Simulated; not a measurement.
# K4I4, RPBE: a self-consistent calculation at fixed positions

Program: an electronic-structure code (development build), plane waves with its own PAW datasets. The cell is strained, with displaced atoms. It was generated, and needn't be a real material.

## Input

Lengths are in Å, energies in eV and positions fractional. Keys for the starting density, mixing and convergence are left out.

```yaml
crystal:
  lattice:
    - [-6.845999, -0.020446, -0.019107]
    - [0.019107, -0.001419, 6.866852]
    - [3.452999, 6.892828, 3.441561]
  atoms:
    - { symbol: K, position: [0.98746, 0.011491, 0.002153] }
    - { symbol: K, position: [0.519421, 0.473172, 0.021926] }
    - { symbol: K, position: [0.744821, 0.752488, 0.490982] }
    - { symbol: K, position: [0.228832, 0.23496, 0.493212] }
    - { symbol: I, position: [0.725737, 0.246801, 0.487014] }
    - { symbol: I, position: [0.236302, 0.7513, 0.503513] }
    - { symbol: I, position: [0.985207, 0.486841, 0.008879] }
    - { symbol: I, position: [0.5055, 0.012523, 0.008777] }
kpoints:
  mp_grid: { grid: [3, 3, 3], shift: [0.5, 0.5, 0.5] }
magnetization:
  spin_polarized: false
scf:
  occupations: { method: fermi_dirac, width: 0.0276 }
  lower_state_search: "off"
hamiltonian:
  pseudopotentials: { kind: paw }
  xc: rpbe
basis:
  ecutwfc: 420
```

## Result

- Free energy: -36267.7956 eV per cell, -4533.4744 eV per atom (its zero depends on the PAW datasets)
- Energy extrapolated to zero smearing: -36267.7956 eV per cell
- Valence electrons: 104
- k-points at the start of the run: 14
- Spin: not polarised

Electrons near each atom are the smooth valence density's integral over a sphere (radii in Å: K 1.40, I 1.40). The spheres may overlap, only waves up to 11 Å⁻¹ are summed, and the values aren't ionic charges.

| Atom | Electrons |
|---|---|
| K 1 | 7.84 |
| K 2 | 7.86 |
| K 3 | 7.84 |
| K 4 | 7.84 |
| I 5 | 15.19 |
| I 6 | 15.18 |
| I 7 | 15.19 |
| I 8 | 15.19 |

Long-wave Fourier components of the smooth valence density, as its integral over the cell times exp(-iG·r), in electrons:

| h k l | d, Å | Re | Im |
|---|---|---|---|
| 0 0 1 | 6.883 | -0.04 | -4.56 |
| 0 1 0 | 6.146 | 1.33 | -4.17 |
| 1 0 -1 | 6.144 | -1.61 | 2.42 |
| 0 1 1 | 6.144 | -2.85 | -3.42 |
| 1 0 0 | 6.115 | -0.27 | 3.34 |
| 1 -1 -1 | 4.862 | -0.19 | 0.19 |
| 1 1 0 | 4.835 | 0.23 | 1.29 |
| 1 -1 -2 | 3.978 | -24.9 | -4.47 |
| 1 1 -1 | 3.965 | -24.9 | -2.36 |
| 1 -1 0 | 3.964 | -25.3 | -3.81 |
| 1 1 1 | 3.948 | -24.6 | -1.73 |
| 1 0 -2 | 3.822 | 2.32 | 1.36 |
| 0 1 -1 | 3.816 | 0.54 | -4.17 |
| 0 1 2 | 3.814 | 3.14 | -1.64 |

This state isn't known to be the ground state.
